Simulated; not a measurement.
# Sb8Nb4, a composed functional +U: a self-consistent calculation at fixed positions

Program: an electronic-structure code (development build), plane waves with its own PAW datasets. The cell is a known structure type with other elements put in, at an estimated volume. It was generated, and needn't be a real material.

## Input

Lengths are in Å, energies in eV and positions fractional. Keys for the starting density, mixing and convergence are left out.

```yaml
crystal:
  lattice:
    - [6.050375, 0.0, 0.0]
    - [-3.025187, 5.239782, 0.0]
    - [0.0, 0.0, 9.820205]
  atoms:
    - { symbol: Sb, position: [0.833, 0.666, 0.25] }
    - { symbol: Sb, position: [0.167, 0.833, 0.75] }
    - { symbol: Sb, position: [0.334, 0.167, 0.25] }
    - { symbol: Sb, position: [0.167, 0.334, 0.75] }
    - { symbol: Sb, position: [0.833, 0.167, 0.25] }
    - { symbol: Sb, position: [0.666, 0.833, 0.75] }
    - { symbol: Sb, position: [0.0, 0.0, 0.0] }
    - { symbol: Sb, position: [0.0, 0.0, 0.5] }
    - { symbol: Nb, position: [0.3333, 0.6667, 0.0625] }
    - { symbol: Nb, position: [0.6666, 0.3333, 0.5625] }
    - { symbol: Nb, position: [0.3333, 0.6667, 0.4375] }
    - { symbol: Nb, position: [0.6667, 0.3334, 0.9375] }
kpoints:
  mp_grid: { grid: [4, 4, 2], shift: [0.0, 0.0, 0.0] }
magnetization:
  spin_polarized: false
scf:
  occupations: { method: fermi_dirac }
  lower_state_search: "off"
hamiltonian:
  pseudopotentials: { kind: paw }
  xc: { exchange: { pbe: 0.52, b88: 0.48 }, correlation: pbe }
  hubbard:
    projectors: all-electron-ortho-atomic
    sites: [{ species: Nb, l: d, u: 4.46, j: 0.98 }]
basis:
  ecutwfc: 420
```

## Result

- Free energy: -70165.1567 eV per cell, -5847.0964 eV per atom (its zero depends on the PAW datasets)
- Energy extrapolated to zero smearing: -70164.9700 eV per cell
- Valence electrons: 172
- k-points at the start of the run: 14
- Spin: not polarised

Electrons near each atom are the smooth valence density's integral over a sphere (radii in Å: Sb 1.40, Nb 1.40). The spheres may overlap, only waves up to 11 Å⁻¹ are summed, and the values aren't ionic charges.

| Atom | Electrons |
|---|---|
| Sb 1 | 13.11 |
| Sb 2 | 13.11 |
| Sb 3 | 13.11 |
| Sb 4 | 13.11 |
| Sb 5 | 13.11 |
| Sb 6 | 13.11 |
| Sb 7 | 13.11 |
| Sb 8 | 13.11 |
| Nb 9 | 10.85 |
| Nb 10 | 10.85 |
| Nb 11 | 10.85 |
| Nb 12 | 10.85 |

Eigenvalues of the Hubbard occupation matrices (for one spin):

- Nb 9 4d: 0.15 0.15 0.56 0.56 0.66
- Nb 10 4d: 0.15 0.15 0.56 0.56 0.66
- Nb 11 4d: 0.15 0.15 0.56 0.56 0.66
- Nb 12 4d: 0.15 0.15 0.56 0.56 0.66

Long-wave Fourier components of the smooth valence density, as its integral over the cell times exp(-iG·r), in electrons:

| h k l | d, Å | Re | Im |
|---|---|---|---|
| 0 1 0 | 5.240 | 16.2 | 0.00 |
| 1 0 0 | 5.240 | 16.2 | 0.00 |
| 1 -1 0 | 5.240 | 16.2 | -0.01 |
| 0 0 2 | 4.910 | -19.8 | 0.00 |
| 0 1 1 | 4.623 | -7.61 | 0.00 |
| 0 1 -1 | 4.623 | 7.59 | 0.00 |
| 1 0 1 | 4.623 | 7.61 | 0.00 |
| 1 0 -1 | 4.623 | -7.59 | 0.00 |
| 1 -1 1 | 4.623 | -7.60 | 0.00 |
| 1 -1 -1 | 4.623 | 7.60 | 0.00 |
| 0 1 2 | 3.583 | -1.05 | 0.00 |
| 0 1 -2 | 3.583 | -1.05 | 0.00 |
| 1 0 2 | 3.583 | -1.05 | 0.00 |
| 1 0 -2 | 3.583 | -1.05 | 0.00 |

A later search on this cell and these settings reached a lower state, so the state above isn't the ground state.
